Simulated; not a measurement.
# Li2PTeO6, PBE: a self-consistent calculation at fixed positions

Program: an electronic-structure code (development build), plane waves with its own PAW datasets. The cell is a slab in vacuum. It was generated, and needn't be a real material.

## Input

Lengths are in Å, energies in eV and positions fractional. Keys for the starting density, mixing and convergence are left out.

```yaml
crystal:
  lattice:
    - [4.95026, 0.0, 0.0]
    - [-2.493503, -5.081176, 0.0]
    - [0.0, 0.0, 14.668738]
  atoms:
    - { symbol: Li, position: [0.456481, 0.79784, 0.09504] }
    - { symbol: Li, position: [0.068182, 0.091519, 0.02589] }
    - { symbol: P, position: [0.722353, 0.397453, 0.14968] }
    - { symbol: Te, position: [0.153282, 0.273029, 0.240667] }
    - { symbol: O, position: [0.134628, 0.56442, 0.17594] }
    - { symbol: O, position: [0.564333, 0.504874, 0.262661] }
    - { symbol: O, position: [0.695742, 0.653917, 0.06754] }
    - { symbol: O, position: [0.2952, 0.146986, 0.133024] }
    - { symbol: O, position: [0.772318, 0.224266, 0.044756] }
    - { symbol: O, position: [0.715643, 0.089618, 0.220761] }
kpoints:
  mp_grid: { grid: [4, 4, 1], shift: [0.5, 0.5, 0.0] }
magnetization:
  spin_polarized: false
scf:
  occupations: { method: fermi_dirac }
  lower_state_search: "off"
hamiltonian:
  pseudopotentials: { kind: paw }
  xc: pbe
basis:
  ecutwfc: 420
```

## Result

- Free energy: -11545.1957 eV per cell, -1154.5196 eV per atom (its zero depends on the PAW datasets)
- Energy extrapolated to zero smearing: -11545.1038 eV per cell
- Valence electrons: 63
- k-points at the start of the run: 8
- Spin: not polarised

Electrons near each atom are the smooth valence density's integral over a sphere (radii in Å: Li 1.40, P 1.39, Te 1.40, O 0.95). The spheres may overlap, only waves up to 11 Å⁻¹ are summed, and the values aren't ionic charges.

| Atom | Electrons |
|---|---|
| Li 1 | 3.47 |
| Li 2 | 3.08 |
| P 3 | 5.32 |
| Te 4 | 14.73 |
| O 5 | 5.72 |
| O 6 | 5.64 |
| O 7 | 5.52 |
| O 8 | 5.68 |
| O 9 | 5.52 |
| O 10 | 5.61 |

Long-wave Fourier components of the smooth valence density, as its integral over the cell times exp(-iG·r), in electrons:

| h k l | d, Å | Re | Im |
|---|---|---|---|
| 0 0 1 | 14.669 | 27.3 | -47.0 |
| 0 0 2 | 7.334 | -18.2 | -27.7 |
| 0 1 0 | 5.081 | -6.59 | -19.2 |
| 0 0 3 | 4.890 | -9.48 | 6.11 |
| 0 1 1 | 4.801 | -16.1 | 2.09 |
| 0 1 -1 | 4.801 | 16.2 | -11.6 |
| 1 -1 0 | 4.457 | 8.01 | 7.88 |
| 1 0 0 | 4.444 | 1.00 | 0.29 |
| 1 -1 1 | 4.264 | 7.22 | -7.06 |
| 1 -1 -1 | 4.264 | -8.04 | 7.50 |
| 1 0 1 | 4.253 | -4.33 | 4.00 |
| 1 0 -1 | 4.253 | 4.64 | 5.85 |
| 0 1 2 | 4.177 | 2.10 | 12.4 |
| 0 1 -2 | 4.177 | 10.6 | 10.5 |

This state isn't known to be the ground state.
